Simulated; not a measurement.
# Cl12Ti2Rb4, a composed functional: a self-consistent calculation at fixed positions

Program: an electronic-structure code (development build), plane waves with its own PAW datasets. The cell is a crystal's, with a point defect. It was generated, and needn't be a real material.

## Input

Lengths are in Å, energies in eV and positions fractional. Keys for the starting density, mixing and convergence are left out.

```yaml
crystal:
  lattice:
    - [-5.119132, 0.150754, 5.096312]
    - [5.174728, -0.032858, 5.151908]
    - [-0.183612, 10.099856, 0.117896]
  atoms:
    - { symbol: Cl, position: [0.004903, 0.0018, 0.004704] }
    - { symbol: Ti, position: [0.488217, 0.500578, 0.505568] }
    - { symbol: Rb, position: [0.021482, 0.497697, 0.237758] }
    - { symbol: Rb, position: [0.504019, 0.999376, 0.755264] }
    - { symbol: Rb, position: [0.012514, 0.491792, 0.750505] }
    - { symbol: Rb, position: [0.495448, 0.986911, 0.248028] }
    - { symbol: Cl, position: [0.276787, 0.746923, 0.496469] }
    - { symbol: Cl, position: [0.755917, 0.230188, 0.014123] }
    - { symbol: Cl, position: [0.974821, 0.995556, 0.241749] }
    - { symbol: Cl, position: [0.508835, 0.501961, 0.741525] }
    - { symbol: Ti, position: [0.235441, 0.754289, 0.998667] }
    - { symbol: Cl, position: [0.737087, 0.257756, 0.494149] }
    - { symbol: Cl, position: [0.992183, 0.99723, 0.757521] }
    - { symbol: Cl, position: [0.508548, 0.503766, 0.259346] }
    - { symbol: Cl, position: [0.259076, 0.24529, 0.007409] }
    - { symbol: Cl, position: [0.743538, 0.744879, 0.492666] }
    - { symbol: Cl, position: [0.26393, 0.256423, 0.505405] }
    - { symbol: Cl, position: [0.762951, 0.779091, 0.980186] }
kpoints:
  mp_grid: { grid: [3, 3, 2], shift: [0.0, 0.0, 0.5] }
magnetization:
  spin_polarized: false
scf:
  occupations: { method: fermi_dirac }
  lower_state_search: "off"
hamiltonian:
  pseudopotentials: { kind: paw }
  xc: { exchange: { rpw86: 0.57, pbe: 0.43 }, correlation: lyp }
total_charge: -1
basis:
  ecutwfc: 420
```

## Result

- Free energy: -31267.2986 eV per cell, -1737.0721 eV per atom (its zero depends on the PAW datasets)
- Energy extrapolated to zero smearing: -31266.9900 eV per cell
- Valence electrons: 145
- k-points at the start of the run: 9
- Spin: not polarised

Electrons near each atom are the smooth valence density's integral over a sphere (radii in Å: Cl 1.28, Ti 1.40, Rb 1.40). The spheres may overlap, only waves up to 11 Å⁻¹ are summed, and the values aren't ionic charges.

| Atom | Electrons |
|---|---|
| Cl 1 | 6.22 |
| Ti 2 | 10.77 |
| Rb 3 | 7.43 |
| Rb 4 | 7.43 |
| Rb 5 | 7.43 |
| Rb 6 | 7.43 |
| Cl 7 | 6.23 |
| Cl 8 | 6.22 |
| Cl 9 | 6.15 |
| Cl 10 | 6.21 |
| Ti 11 | 10.52 |
| Cl 12 | 6.19 |
| Cl 13 | 6.14 |
| Cl 14 | 6.20 |
| Cl 15 | 6.16 |
| Cl 16 | 6.19 |
| Cl 17 | 6.21 |
| Cl 18 | 6.18 |

Long-wave Fourier components of the smooth valence density, as its integral over the cell times exp(-iG·r), in electrons:

| h k l | d, Å | Re | Im |
|---|---|---|---|
| 0 0 1 | 10.093 | 0.82 | -0.25 |
| 0 1 0 | 7.302 | -2.89 | 4.72 |
| 1 0 0 | 7.219 | -5.58 | -4.55 |
| 1 0 1 | 5.992 | 20.9 | -3.91 |
| 0 1 -1 | 5.941 | 20.2 | 4.11 |
| 0 1 1 | 5.891 | 19.5 | 3.38 |
| 1 0 -1 | 5.758 | 20.5 | -3.44 |
| 1 -1 0 | 5.144 | 7.66 | 3.27 |
| 1 1 0 | 5.123 | 15.4 | 3.80 |
| 0 0 2 | 5.046 | 15.2 | -0.86 |
| 1 -1 1 | 4.652 | -8.14 | 0.11 |
| 1 1 1 | 4.612 | -0.68 | 1.31 |
| 1 1 -1 | 4.525 | -0.93 | 3.02 |
| 1 -1 -1 | 4.518 | -9.72 | -2.36 |

This state isn't known to be the ground state.
